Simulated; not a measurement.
# Hg4Se4Cl4Cu4, RPBE: a self-consistent calculation at fixed positions

Program: an electronic-structure code (development build), plane waves with its own PAW datasets. The cell is a known structure type with other elements put in, at an estimated volume. It was generated, and needn't be a real material.

## Input

Lengths are in Å, energies in eV and positions fractional. Keys for the starting density, mixing and convergence are left out.

```yaml
crystal:
  lattice:
    - [10.118905, 0.0, 0.0]
    - [0.0, 9.063108, 0.0]
    - [0.0, 0.0, 4.199852]
  atoms:
    - { symbol: Hg, position: [0.25, 0.7172, 0.5] }
    - { symbol: Hg, position: [0.75, 0.2828, 0.5] }
    - { symbol: Se, position: [0.0072, 0.7238, 0.5] }
    - { symbol: Se, position: [0.9928, 0.2762, 0.5] }
    - { symbol: Se, position: [0.5072, 0.2762, 0.5] }
    - { symbol: Se, position: [0.4928, 0.7238, 0.5] }
    - { symbol: Hg, position: [0.5, 0.5, 0.5] }
    - { symbol: Hg, position: [0.0, 0.5, 0.5] }
    - { symbol: Cl, position: [0.25, 0.0495, 0.0] }
    - { symbol: Cl, position: [0.75, 0.9505, 0.0] }
    - { symbol: Cl, position: [0.25, 0.4743, 0.0] }
    - { symbol: Cl, position: [0.75, 0.5257, 0.0] }
    - { symbol: Cu, position: [0.0825, 0.3032, 0.0] }
    - { symbol: Cu, position: [0.9175, 0.6968, 0.0] }
    - { symbol: Cu, position: [0.5825, 0.6968, 0.0] }
    - { symbol: Cu, position: [0.4175, 0.3032, 0.0] }
kpoints:
  mp_grid: { grid: [2, 2, 4], shift: [0.5, 0.5, 0.5] }
magnetization:
  spin_polarized: false
scf:
  occupations: { method: fermi_dirac }
  lower_state_search: "off"
hamiltonian:
  pseudopotentials: { kind: paw }
  xc: rpbe
basis:
  ecutwfc: 420
```

## Result

- Free energy: -108060.4120 eV per cell, -6753.7758 eV per atom (its zero depends on the PAW datasets)
- Energy extrapolated to zero smearing: -108060.4119 eV per cell
- Valence electrons: 248
- k-points at the start of the run: 2
- Spin: not polarised

Electrons near each atom are the smooth valence density's integral over a sphere (radii in Å: Hg 1.40, Se 1.40, Cl 1.28, Cu 1.40). The spheres may overlap, only waves up to 11 Å⁻¹ are summed, and the values aren't ionic charges.

| Atom | Electrons |
|---|---|
| Hg 1 | 18.64 |
| Hg 2 | 18.64 |
| Se 3 | 16.01 |
| Se 4 | 16.01 |
| Se 5 | 16.01 |
| Se 6 | 16.01 |
| Hg 7 | 19.64 |
| Hg 8 | 19.64 |
| Cl 9 | 6.13 |
| Cl 10 | 6.13 |
| Cl 11 | 6.32 |
| Cl 12 | 6.32 |
| Cu 13 | 18.66 |
| Cu 14 | 18.66 |
| Cu 15 | 18.66 |
| Cu 16 | 18.66 |

Long-wave Fourier components of the smooth valence density, as its integral over the cell times exp(-iG·r), in electrons:

| h k l | d, Å | Re | Im |
|---|---|---|---|
| 0 1 0 | 9.063 | -79.3 | 0.00 |
| 1 1 0 | 6.751 | -1.51 | 0.00 |
| 1 -1 0 | 6.751 | 1.51 | 0.00 |
| 2 0 0 | 5.059 | 67.2 | 0.00 |
| 0 2 0 | 4.532 | -81.0 | 0.00 |
| 2 1 0 | 4.418 | -44.7 | 0.00 |
| 2 -1 0 | 4.418 | -44.7 | 0.00 |
| 0 0 1 | 4.200 | -27.7 | 0.00 |
| 1 2 0 | 4.136 | 4.10 | 0.00 |
| 1 -2 0 | 4.136 | -4.10 | 0.00 |
| 0 1 1 | 3.811 | 22.3 | 0.00 |
| 0 1 -1 | 3.811 | 22.3 | 0.00 |
| 1 1 1 | 3.566 | -63.0 | 0.00 |
| 1 1 -1 | 3.566 | -63.0 | 0.00 |

This state isn't known to be the ground state.
